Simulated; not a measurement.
# Mg3Tm3Ga3, a composed functional: a self-consistent calculation at fixed positions

Program: an electronic-structure code (development build), plane waves with its own PAW datasets. The cell is strained, with displaced atoms. It was generated, and needn't be a real material.

## Input

Lengths are in Å, energies in eV and positions fractional. Keys for the starting density, mixing and convergence are left out.

```yaml
crystal:
  lattice:
    - [3.602653, 6.213333, -0.021818]
    - [-3.646617, 6.238716, -0.040197]
    - [0.011201, -0.021822, 4.573255]
  atoms:
    - { symbol: Mg, position: [0.247912, 0.753938, 0.491378] }
    - { symbol: Mg, position: [0.75618, 0.995762, 0.507101] }
    - { symbol: Mg, position: [0.008413, 0.237967, 0.502171] }
    - { symbol: Tm, position: [0.564038, 0.43205, 0.99295] }
    - { symbol: Tm, position: [0.415976, 0.011322, 0.990077] }
    - { symbol: Tm, position: [0.988773, 0.58143, 0.996835] }
    - { symbol: Ga, position: [0.669065, 0.665242, 0.522853] }
    - { symbol: Ga, position: [0.326866, 0.333758, 0.496672] }
    - { symbol: Ga, position: [0.000431, 0.003768, 0.005735] }
kpoints:
  mp_grid: { grid: [3, 3, 4], shift: [0.5, 0.0, 0.0] }
magnetization:
  spin_polarized: false
scf:
  occupations: { method: gaussian, width: 0.0314 }
  lower_state_search: "off"
hamiltonian:
  pseudopotentials: { kind: paw }
  xc: { exchange: { rpw86: 0.31, pbe: 0.69 }, correlation: pbesol }
basis:
  ecutwfc: 420
```

## Result

- Free energy: -56022.0992 eV per cell, -6224.6777 eV per atom (its zero depends on the PAW datasets)
- Energy extrapolated to zero smearing: -56022.0878 eV per cell
- Valence electrons: 138
- k-points at the start of the run: 19
- Spin: not polarised

Electrons near each atom are the smooth valence density's integral over a sphere (radii in Å: Mg 1.40, Tm 1.40, Ga 1.40). The spheres may overlap, only waves up to 11 Å⁻¹ are summed, and the values aren't ionic charges.

| Atom | Electrons |
|---|---|
| Mg 1 | 8.97 |
| Mg 2 | 8.95 |
| Mg 3 | 8.99 |
| Tm 4 | 20.89 |
| Tm 5 | 20.89 |
| Tm 6 | 20.88 |
| Ga 7 | 12.09 |
| Ga 8 | 12.10 |
| Ga 9 | 12.06 |

Long-wave Fourier components of the smooth valence density, as its integral over the cell times exp(-iG·r), in electrons:

| h k l | d, Å | Re | Im |
|---|---|---|---|
| 0 1 0 | 6.284 | -6.45 | 0.04 |
| 1 0 0 | 6.246 | -6.22 | -1.53 |
| 1 1 0 | 6.226 | -7.72 | -0.40 |
| 0 0 1 | 4.573 | 21.2 | 3.41 |
| 0 1 -1 | 3.714 | -1.25 | 0.33 |
| 1 1 -1 | 3.703 | -2.95 | 2.04 |
| 1 0 -1 | 3.691 | -0.14 | 2.05 |
| 1 0 1 | 3.689 | -4.15 | -2.30 |
| 0 1 1 | 3.682 | -2.66 | -0.82 |
| 1 1 1 | 3.669 | 0.05 | -1.82 |
| 1 -1 0 | 3.624 | 6.91 | -16.7 |
| 1 2 0 | 3.613 | 1.04 | -13.7 |
| 2 1 0 | 3.591 | -0.48 | 12.4 |
| 0 2 0 | 3.142 | 28.1 | -4.76 |

This state isn't known to be the ground state.
